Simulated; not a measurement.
# PtSe4, r2SCAN: a self-consistent calculation at fixed positions

Program: an electronic-structure code (development build), plane waves with its own PAW datasets. The cell is a crystal's, with a point defect. It was generated, and needn't be a real material.

## Input

Lengths are in Å, energies in eV and positions fractional. Keys for the starting density, mixing and convergence are left out.

```yaml
crystal:
  lattice:
    - [3.901457, -0.021038, -5.243094]
    - [-1.93097, 3.236359, 0.02794]
    - [3.835764, 0.028741, 5.194765]
  atoms:
    - { symbol: Pt, position: [0.001732, 0.025232, 0.01088] }
    - { symbol: Se, position: [0.051924, 0.669299, 0.314767] }
    - { symbol: Se, position: [0.524581, 0.644494, 0.77632] }
    - { symbol: Se, position: [0.454679, 0.326236, 0.198534] }
    - { symbol: Se, position: [0.95299, 0.345295, 0.712168] }
kpoints:
  mp_grid: { grid: [3, 6, 3], shift: [0.5, 0.0, 0.0] }
magnetization:
  spin_polarized: false
scf:
  occupations: { method: methfessel_paxton, width: 0.2909 }
  lower_state_search: "off"
hamiltonian:
  pseudopotentials: { kind: paw }
  xc: r2scan
basis:
  ecutwfc: 500
```

## Result

- Free energy: -34447.8853 eV per cell, -6889.5771 eV per atom (its zero depends on the PAW datasets)
- Energy extrapolated to zero smearing: -34447.8847 eV per cell
- Valence electrons: 82
- k-points at the start of the run: 28
- Spin: not polarised

Electrons near each atom are the smooth valence density's integral over a sphere (radii in Å: Pt 1.40, Se 1.40). The spheres may overlap, only waves up to 11 Å⁻¹ are summed, and the values aren't ionic charges.

| Atom | Electrons |
|---|---|
| Pt 1 | 16.95 |
| Se 2 | 14.82 |
| Se 3 | 14.54 |
| Se 4 | 14.61 |
| Se 5 | 14.81 |

Long-wave Fourier components of the smooth valence density, as its integral over the cell times exp(-iG·r), in electrons:

| h k l | d, Å | Re | Im |
|---|---|---|---|
| 1 0 0 | 5.622 | 14.7 | -2.36 |
| 0 0 1 | 5.593 | 13.2 | 0.23 |
| 1 0 -1 | 5.218 | 13.9 | 0.85 |
| 1 -1 0 | 3.560 | 10.9 | 0.82 |
| 0 1 -1 | 3.527 | 13.2 | -1.50 |
| 1 0 1 | 3.324 | -11.9 | -1.06 |
| 1 -1 1 | 3.318 | -8.51 | 0.79 |
| 0 1 0 | 3.238 | -12.6 | -2.39 |
| 2 0 -1 | 3.090 | 13.3 | 0.63 |
| 1 0 -2 | 3.075 | 11.4 | -3.76 |
| 2 -1 0 | 2.820 | -26.6 | 0.43 |
| 2 0 0 | 2.811 | 45.4 | 1.68 |
| 0 0 2 | 2.796 | -24.1 | -1.44 |
| 0 1 -2 | 2.780 | 46.8 | 0.95 |

This state isn't known to be the ground state.
